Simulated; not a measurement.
# Se4Sn2Br, PBE: a self-consistent calculation at fixed positions

Program: an electronic-structure code (development build), plane waves with its own PAW datasets. The cell is a known structure type with other elements put in, then strained and with its atoms displaced. It was generated, and needn't be a real material.

## Input

Lengths are in Å, energies in eV and positions fractional. Keys for the starting density, mixing and convergence are left out.

```yaml
crystal:
  lattice:
    - [0.01853, 5.995918, -0.080096]
    - [6.00035, 0.01853, -0.104487]
    - [3.113909, 3.087306, -5.845686]
  atoms:
    - { symbol: Se, position: [0.376342, 0.392974, 0.737729] }
    - { symbol: Se, position: [0.635048, 0.06741, 0.279552] }
    - { symbol: Se, position: [0.908879, 0.846972, 0.762378] }
    - { symbol: Se, position: [0.138562, 0.651479, 0.254355] }
    - { symbol: Sn, position: [0.766684, 0.25186, 0.495552] }
    - { symbol: Br, position: [0.976731, 0.984389, 0.007994] }
    - { symbol: Sn, position: [0.527565, 0.486549, 0.998554] }
kpoints:
  mp_grid: { grid: [4, 4, 3], shift: [0.0, 0.0, 0.5] }
magnetization:
  spin_polarized: false
scf:
  occupations: { method: fermi_dirac }
  lower_state_search: "off"
hamiltonian:
  pseudopotentials: { kind: paw }
  xc: pbe
total_charge: -1
basis:
  ecutwfc: 420
```

## Result

- Free energy: -36698.1020 eV per cell, -5242.5860 eV per atom (its zero depends on the PAW datasets)
- Energy extrapolated to zero smearing: -36698.0197 eV per cell
- Valence electrons: 100
- k-points at the start of the run: 26
- Spin: not polarised

Electrons near each atom are the smooth valence density's integral over a sphere (radii in Å: Se 1.40, Sn 1.40, Br 1.40). The spheres may overlap, only waves up to 11 Å⁻¹ are summed, and the values aren't ionic charges.

| Atom | Electrons |
|---|---|
| Se 1 | 15.03 |
| Se 2 | 15.07 |
| Se 3 | 15.13 |
| Se 4 | 15.04 |
| Sn 5 | 12.29 |
| Br 6 | 6.32 |
| Sn 7 | 12.29 |

Long-wave Fourier components of the smooth valence density, as its integral over the cell times exp(-iG·r), in electrons:

| h k l | d, Å | Re | Im |
|---|---|---|---|
| 0 0 1 | 5.749 | 2.34 | -0.29 |
| 0 1 1 | 5.396 | -3.95 | 5.50 |
| 1 0 1 | 5.375 | -1.94 | -7.44 |
| 1 0 0 | 5.257 | -3.34 | 11.4 |
| 0 1 0 | 5.242 | -4.66 | -3.35 |
| 1 1 1 | 4.251 | 3.79 | 0.88 |
| 1 -1 0 | 4.228 | 4.26 | -0.68 |
| 1 1 2 | 3.493 | 15.4 | -47.5 |
| 1 -1 -1 | 3.416 | 16.2 | -49.2 |
| 1 -1 1 | 3.397 | 30.3 | 40.5 |
| 1 1 0 | 3.348 | 22.2 | 44.6 |
| 0 1 2 | 3.283 | -6.98 | -10.8 |
| 1 0 2 | 3.270 | -11.5 | 13.1 |
| 1 0 -1 | 3.190 | -5.35 | -7.92 |

This state isn't known to be the ground state.
